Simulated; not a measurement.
# V2Mg2O8Fe2, a composed functional: a self-consistent calculation at fixed positions

Program: an electronic-structure code (development build), plane waves with its own PAW datasets. The cell is a known structure type with other elements put in, at an estimated volume. It was generated, and needn't be a real material.

## Input

Lengths are in Å, energies in eV and positions fractional. Keys for the starting density, mixing and convergence are left out.

```yaml
crystal:
  lattice:
    - [2.839501, 4.344942, 0.0]
    - [2.839501, -4.344942, 0.0]
    - [0.0, 0.0, -6.294296]
  atoms:
    - { symbol: V, position: [0.851, 0.149, 0.75] }
    - { symbol: V, position: [0.149, 0.851, 0.25] }
    - { symbol: Mg, position: [0.5, 0.5, 0.0] }
    - { symbol: Mg, position: [0.5, 0.5, 0.5] }
    - { symbol: O, position: [0.7335, 0.7717, 0.75] }
    - { symbol: O, position: [0.2665, 0.2283, 0.25] }
    - { symbol: O, position: [0.7717, 0.7335, 0.25] }
    - { symbol: O, position: [0.2283, 0.2665, 0.75] }
    - { symbol: O, position: [0.2584, 0.7416, 0.4686] }
    - { symbol: O, position: [0.7416, 0.2584, 0.9686] }
    - { symbol: O, position: [0.7416, 0.2584, 0.5314] }
    - { symbol: O, position: [0.2584, 0.7416, 0.0314] }
    - { symbol: Fe, position: [0.1641, 0.8359, 0.75] }
    - { symbol: Fe, position: [0.8359, 0.1641, 0.25] }
kpoints:
  mp_grid: { grid: [4, 4, 3], shift: [0.0, 0.0, 0.0] }
magnetization:
  spin_polarized: false
scf:
  occupations: { method: fermi_dirac }
  lower_state_search: "off"
hamiltonian:
  pseudopotentials: { kind: paw }
  xc: { exchange: { slater: 0.54, rpbe: 0.46 }, correlation: vwn5 }
basis:
  ecutwfc: 420
```

## Result

- Free energy: -23088.5152 eV per cell, -1649.1797 eV per atom (its zero depends on the PAW datasets)
- Energy extrapolated to zero smearing: -23088.2783 eV per cell
- Valence electrons: 126
- k-points at the start of the run: 14
- Spin: not polarised

Electrons near each atom are the smooth valence density's integral over a sphere (radii in Å: V 1.40, Mg 1.40, O 0.95, Fe 1.40). The spheres may overlap, only waves up to 11 Å⁻¹ are summed, and the values aren't ionic charges.

| Atom | Electrons |
|---|---|
| V 1 | 14.68 |
| V 2 | 14.68 |
| Mg 3 | 9.40 |
| Mg 4 | 9.40 |
| O 5 | 5.74 |
| O 6 | 5.74 |
| O 7 | 5.74 |
| O 8 | 5.74 |
| O 9 | 5.80 |
| O 10 | 5.80 |
| O 11 | 5.80 |
| O 12 | 5.80 |
| Fe 13 | 15.76 |
| Fe 14 | 15.76 |

Long-wave Fourier components of the smooth valence density, as its integral over the cell times exp(-iG·r), in electrons:

| h k l | d, Å | Re | Im |
|---|---|---|---|
| 0 1 0 | 4.754 | 8.99 | 0.00 |
| 1 0 0 | 4.754 | 8.99 | 0.00 |
| 1 -1 0 | 4.345 | -2.75 | 0.00 |
| 0 1 1 | 3.793 | -2.58 | 0.00 |
| 0 1 -1 | 3.793 | 2.58 | 0.00 |
| 1 0 1 | 3.793 | 2.58 | 0.00 |
| 1 0 -1 | 3.793 | -2.58 | 0.00 |
| 1 -1 1 | 3.576 | 0.15 | 0.00 |
| 1 -1 -1 | 3.576 | -0.15 | 0.00 |
| 0 0 2 | 3.147 | -27.4 | 0.00 |
| 1 1 0 | 2.840 | 51.5 | 0.00 |
| 0 1 2 | 2.624 | -34.1 | 0.00 |
| 0 1 -2 | 2.624 | -34.1 | 0.00 |
| 1 0 2 | 2.624 | -34.1 | 0.00 |

This state isn't known to be the ground state.
